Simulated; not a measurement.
# Ba2BrIF2, a composed functional: a self-consistent calculation at fixed positions

Program: an electronic-structure code (development build), plane waves with its own PAW datasets. The cell is a crystal's, with a point defect. It was generated, and needn't be a real material.

## Input

Lengths are in Å, energies in eV and positions fractional. Keys for the starting density, mixing and convergence are left out.

```yaml
crystal:
  lattice:
    - [4.678134, -0.03576, -0.008548]
    - [-0.03576, 4.650404, -0.02054]
    - [-0.014624, -0.035139, 7.961087]
  atoms:
    - { symbol: Ba, position: [0.26338, 0.24517, 0.159155] }
    - { symbol: Ba, position: [0.776872, 0.749525, 0.807168] }
    - { symbol: Br, position: [0.28512, 0.222044, 0.641719] }
    - { symbol: I, position: [0.782295, 0.732606, 0.323922] }
    - { symbol: F, position: [0.693831, 0.33556, 0.009375] }
    - { symbol: F, position: [0.233533, 0.795661, 0.017155] }
kpoints:
  mp_grid: { grid: [4, 4, 3], shift: [0.5, 0.0, 0.0] }
magnetization:
  spin_polarized: false
scf:
  occupations: { method: fermi_dirac }
  lower_state_search: "off"
hamiltonian:
  pseudopotentials: { kind: paw }
  xc: { exchange: r2scan, correlation: pbe }
total_charge: 2
basis:
  ecutwfc: 500
```

## Result

- Free energy: -23888.8034 eV per cell, -3981.4672 eV per atom (its zero depends on the PAW datasets)
- Energy extrapolated to zero smearing: -23888.6503 eV per cell
- Valence electrons: 56
- k-points at the start of the run: 24
- Spin: not polarised

Electrons near each atom are the smooth valence density's integral over a sphere (radii in Å: Ba 1.40, Br 1.40, I 1.40, F 0.96). The spheres may overlap, only waves up to 11 Å⁻¹ are summed, and the values aren't ionic charges.

| Atom | Electrons |
|---|---|
| Ba 1 | 7.33 |
| Ba 2 | 7.22 |
| Br 3 | 5.80 |
| I 4 | 14.75 |
| F 5 | 6.69 |
| F 6 | 6.70 |

Long-wave Fourier components of the smooth valence density, as its integral over the cell times exp(-iG·r), in electrons:

| h k l | d, Å | Re | Im |
|---|---|---|---|
| 0 0 1 | 7.961 | 10.2 | -9.47 |
| 1 0 0 | 4.678 | 0.53 | 7.71 |
| 0 1 0 | 4.650 | -1.92 | 8.97 |
| 1 0 -1 | 4.040 | -6.45 | -2.43 |
| 0 1 -1 | 4.031 | -6.43 | -4.85 |
| 1 0 1 | 4.026 | 2.49 | -5.85 |
| 0 1 1 | 4.000 | 4.04 | -1.57 |
| 0 0 2 | 3.980 | -1.93 | 2.30 |
| 1 -1 0 | 3.323 | 12.3 | -12.5 |
| 1 1 0 | 3.273 | -10.3 | -0.11 |
| 1 -1 1 | 3.071 | -13.6 | -10.3 |
| 1 -1 -1 | 3.063 | -9.38 | 0.70 |
| 0 1 -2 | 3.037 | 14.9 | -4.61 |
| 1 0 -2 | 3.037 | 14.0 | -9.74 |

This state isn't known to be the ground state.
